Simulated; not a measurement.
# Cd4Sr4F6BaPb, r2SCAN: a self-consistent calculation at fixed positions

Program: an electronic-structure code (development build), plane waves with its own PAW datasets. The cell is a stack of two films. It was generated, and needn't be a real material.

## Input

Lengths are in Å, energies in eV and positions fractional. Keys for the starting density, mixing and convergence are left out.

```yaml
crystal:
  lattice:
    - [5.188536, 0.119249, -0.093803]
    - [-0.192884, 4.873188, 0.122391]
    - [-0.29353, 0.392275, 15.857634]
  atoms:
    - { symbol: Cd, position: [0.909121, 0.426806, 0.237299] }
    - { symbol: Cd, position: [0.860158, 0.390923, 0.545472] }
    - { symbol: Cd, position: [0.362747, 0.382085, 0.077824] }
    - { symbol: Cd, position: [0.355458, 0.433801, 0.380739] }
    - { symbol: Sr, position: [0.362672, 0.915874, 0.241034] }
    - { symbol: Sr, position: [0.356726, 0.899124, 0.548493] }
    - { symbol: Sr, position: [0.878385, 0.905022, 0.066348] }
    - { symbol: Sr, position: [0.885435, 0.901015, 0.388666] }
    - { symbol: F, position: [0.808424, 0.104723, 0.863474] }
    - { symbol: F, position: [0.496474, 0.124883, 0.674937] }
    - { symbol: F, position: [0.906931, 0.78413, 0.668514] }
    - { symbol: F, position: [0.238003, 0.559495, 0.935194] }
    - { symbol: F, position: [0.278529, 0.996276, 0.80087] }
    - { symbol: F, position: [0.705142, 0.532479, 0.817195] }
    - { symbol: Ba, position: [0.106802, 0.400823, 0.752481] }
    - { symbol: Pb, position: [0.509983, 0.802768, 0.905353] }
kpoints:
  mp_grid: { grid: [4, 4, 2], shift: [0.0, 0.5, 0.0] }
magnetization:
  spin_polarized: false
scf:
  occupations: { method: fermi_dirac }
  lower_state_search: "off"
hamiltonian:
  pseudopotentials: { kind: paw }
  xc: r2scan
total_charge: 1
basis:
  ecutwfc: 500
```

## Result

- Free energy: -70051.5794 eV per cell, -4378.2237 eV per atom (its zero depends on the PAW datasets)
- Energy extrapolated to zero smearing: -70051.4954 eV per cell
- Valence electrons: 185
- k-points at the start of the run: 16
- Spin: not polarised

Electrons near each atom are the smooth valence density's integral over a sphere (radii in Å: Cd 1.40, Sr 1.40, F 0.96, Ba 1.40, Pb 1.40). The spheres may overlap, only waves up to 11 Å⁻¹ are summed, and the values aren't ionic charges.

| Atom | Electrons |
|---|---|
| Cd 1 | 18.70 |
| Cd 2 | 18.61 |
| Cd 3 | 18.65 |
| Cd 4 | 18.72 |
| Sr 5 | 8.04 |
| Sr 6 | 7.96 |
| Sr 7 | 7.95 |
| Sr 8 | 8.03 |
| F 9 | 6.68 |
| F 10 | 6.65 |
| F 11 | 6.65 |
| F 12 | 6.81 |
| F 13 | 6.74 |
| F 14 | 6.70 |
| Ba 15 | 7.39 |
| Pb 16 | 12.22 |

Long-wave Fourier components of the smooth valence density, as its integral over the cell times exp(-iG·r), in electrons:

| h k l | d, Å | Re | Im |
|---|---|---|---|
| 0 0 1 | 15.835 | -0.69 | -2.95 |
| 0 0 2 | 7.918 | -3.21 | 7.85 |
| 0 0 3 | 5.278 | -7.05 | 5.40 |
| 1 0 0 | 5.187 | -1.84 | -5.77 |
| 1 0 -1 | 4.981 | -4.66 | -6.08 |
| 1 0 1 | 4.879 | -24.0 | -13.8 |
| 0 1 0 | 4.872 | -29.5 | -13.1 |
| 0 1 1 | 4.723 | -5.76 | 30.3 |
| 0 1 -1 | 4.592 | 15.5 | -13.3 |
| 1 0 -2 | 4.410 | -18.6 | 8.92 |
| 1 0 2 | 4.270 | -5.17 | -16.4 |
| 0 1 2 | 4.245 | -17.5 | 1.77 |
| 0 1 -2 | 4.060 | 8.79 | 2.27 |
| 0 0 4 | 3.959 | -9.95 | -19.5 |

This state isn't known to be the ground state.
